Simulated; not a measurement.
# Rh2Lu2, r2SCAN +U: a self-consistent calculation at fixed positions

Program: an electronic-structure code (development build), plane waves with its own PAW datasets. The cell matches entry 1523660 of the Crystallography Open Database, at 0.967 times its volume per atom.

## Input

Lengths are in Å, energies in eV and positions fractional. Keys for the starting density, mixing and convergence are left out.

```yaml
crystal:
  lattice:
    - [3.29696819, 3.29696819, 0.0]
    - [0.0, 3.29696819, 3.29696819]
    - [3.29696819, 0.0, 3.29696819]
  atoms:
    - { symbol: Rh, position: [0.25, 0.25, 0.25] }
    - { symbol: Rh, position: [0.75, 0.75, 0.75] }
    - { symbol: Lu, position: [0.0, 0.0, 0.0] }
    - { symbol: Lu, position: [0.5, 0.5, 0.5] }
kpoints:
  mp_grid: { grid: [5, 5, 5], shift: [0.0, 0.0, 0.0] }
magnetization:
  spin_polarized: true
scf:
  occupations: { method: fermi_dirac }
hamiltonian:
  pseudopotentials: { kind: paw }
  xc: r2scan
  hubbard:
    projectors: all-electron-ortho-atomic
    sites: [{ species: Rh, l: d, u_eff: 3.23 }]
basis:
  ecutwfc: 500
```

## Result

- Free energy: -42317.9803 eV per cell, -10579.4951 eV per atom (its zero depends on the PAW datasets)
- Energy extrapolated to zero smearing: -42317.9443 eV per cell
- Valence electrons: 84
- k-points at the start of the run: 10
- Spin: collinear, with every site's spin moment under 0.01 μB

Electrons near each atom are the smooth valence density's integral over a sphere (radii in Å: Rh 1.40, Lu 1.40). The spheres may overlap, only waves up to 11 Å⁻¹ are summed, and the values aren't ionic charges.

| Atom | Electrons |
|---|---|
| Rh 1 | 16.44 |
| Rh 2 | 16.44 |
| Lu 3 | 23.04 |
| Lu 4 | 23.04 |

Long-wave Fourier components of the smooth valence density, as its integral over the cell times exp(-iG·r), in electrons:

| h k l | d, Å | Re | Im |
|---|---|---|---|
| 0 1 1 | 3.297 | 12.9 | 0.00 |
| 1 0 1 | 3.297 | 12.9 | 0.00 |
| 1 1 0 | 3.297 | 12.9 | 0.00 |
| 0 1 -1 | 2.331 | 45.4 | 0.00 |
| 1 0 -1 | 2.331 | 45.4 | 0.00 |
| 1 1 2 | 2.331 | 45.4 | 0.00 |
| 1 2 1 | 2.331 | 45.4 | 0.00 |
| 1 -1 0 | 2.331 | 45.4 | 0.00 |
| 2 1 1 | 2.331 | 45.4 | 0.00 |
| 0 0 2 | 1.903 | 11.7 | 0.00 |
| 0 2 0 | 1.903 | 11.7 | 0.00 |
| 2 0 0 | 1.903 | 11.7 | 0.00 |
| 2 2 2 | 1.903 | 11.7 | 0.00 |
| 0 2 2 | 1.649 | 29.2 | 0.00 |

This state isn't known to be the ground state.
